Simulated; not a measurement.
# K2C2F4, a composed functional: a self-consistent calculation at fixed positions

Program: an electronic-structure code (development build), plane waves with its own PAW datasets. The cell is a known structure type with other elements put in, at an estimated volume, with no exact symmetry. It was generated, and needn't be a real material.

## Input

Lengths are in Å, energies in eV and positions fractional. Keys for the starting density, mixing and convergence are left out.

```yaml
crystal:
  lattice:
    - [-2.89579677, 2.91309539, 3.56881282]
    - [2.66429367, -2.86132857, 3.33296188]
    - [3.04900345, 3.01453424, -3.52571144]
  atoms:
    - { symbol: K, position: [0.264474, 0.270887, 0.020439] }
    - { symbol: K, position: [0.747225, 0.755414, 0.00893] }
    - { symbol: C, position: [0.47947, 0.976511, 0.479542] }
    - { symbol: C, position: [0.991079, 0.487565, 0.48165] }
    - { symbol: F, position: [0.645218, 0.148767, 0.795159] }
    - { symbol: F, position: [0.156502, 0.366699, 0.511145] }
    - { symbol: F, position: [0.36508, 0.856911, 0.204595] }
    - { symbol: F, position: [0.854502, 0.639857, 0.483437] }
kpoints:
  mp_grid: { grid: [4, 4, 4], shift: [0.5, 0.5, 0.0] }
magnetization:
  spin_polarized: false
scf:
  occupations: { method: fermi_dirac }
  lower_state_search: "off"
hamiltonian:
  pseudopotentials: { kind: paw }
  xc: { exchange: { b88: 0.73, slater: 0.27 }, correlation: lyp }
basis:
  ecutwfc: 420
```

## Result

- Free energy: -6743.7954 eV per cell, -842.9744 eV per atom (its zero depends on the PAW datasets)
- Energy extrapolated to zero smearing: -6743.6715 eV per cell
- Valence electrons: 54
- k-points at the start of the run: 32
- Spin: not polarised

Electrons near each atom are the smooth valence density's integral over a sphere (radii in Å: K 1.40, C 1.06, F 0.96). The spheres may overlap, only waves up to 11 Å⁻¹ are summed, and the values aren't ionic charges.

| Atom | Electrons |
|---|---|
| K 1 | 7.87 |
| K 2 | 7.88 |
| C 3 | 5.64 |
| C 4 | 6.62 |
| F 5 | 6.86 |
| F 6 | 7.07 |
| F 7 | 7.07 |
| F 8 | 7.08 |

Long-wave Fourier components of the smooth valence density, as its integral over the cell times exp(-iG·r), in electrons:

| h k l | d, Å | Re | Im |
|---|---|---|---|
| 1 0 -1 | 4.545 | -1.22 | 0.52 |
| 1 0 0 | 4.530 | -1.47 | -0.07 |
| 0 1 -1 | 4.452 | -0.35 | -0.44 |
| 0 1 0 | 4.251 | -1.10 | 0.17 |
| 0 0 1 | 4.220 | -1.88 | -2.15 |
| 1 -1 0 | 4.000 | -2.61 | 0.86 |
| 1 1 -1 | 3.445 | 16.1 | -0.35 |
| 1 -1 1 | 2.960 | 8.22 | 0.10 |
| 1 -1 -1 | 2.849 | 8.63 | 0.69 |
| 1 1 -2 | 2.719 | -19.4 | -0.02 |
| 2 0 -1 | 2.690 | -20.3 | -0.23 |
| 1 1 0 | 2.620 | -19.6 | 0.42 |
| 0 2 -1 | 2.537 | -19.1 | 0.21 |
| 0 1 -2 | 2.517 | -13.6 | 0.73 |

This state isn't known to be the ground state.
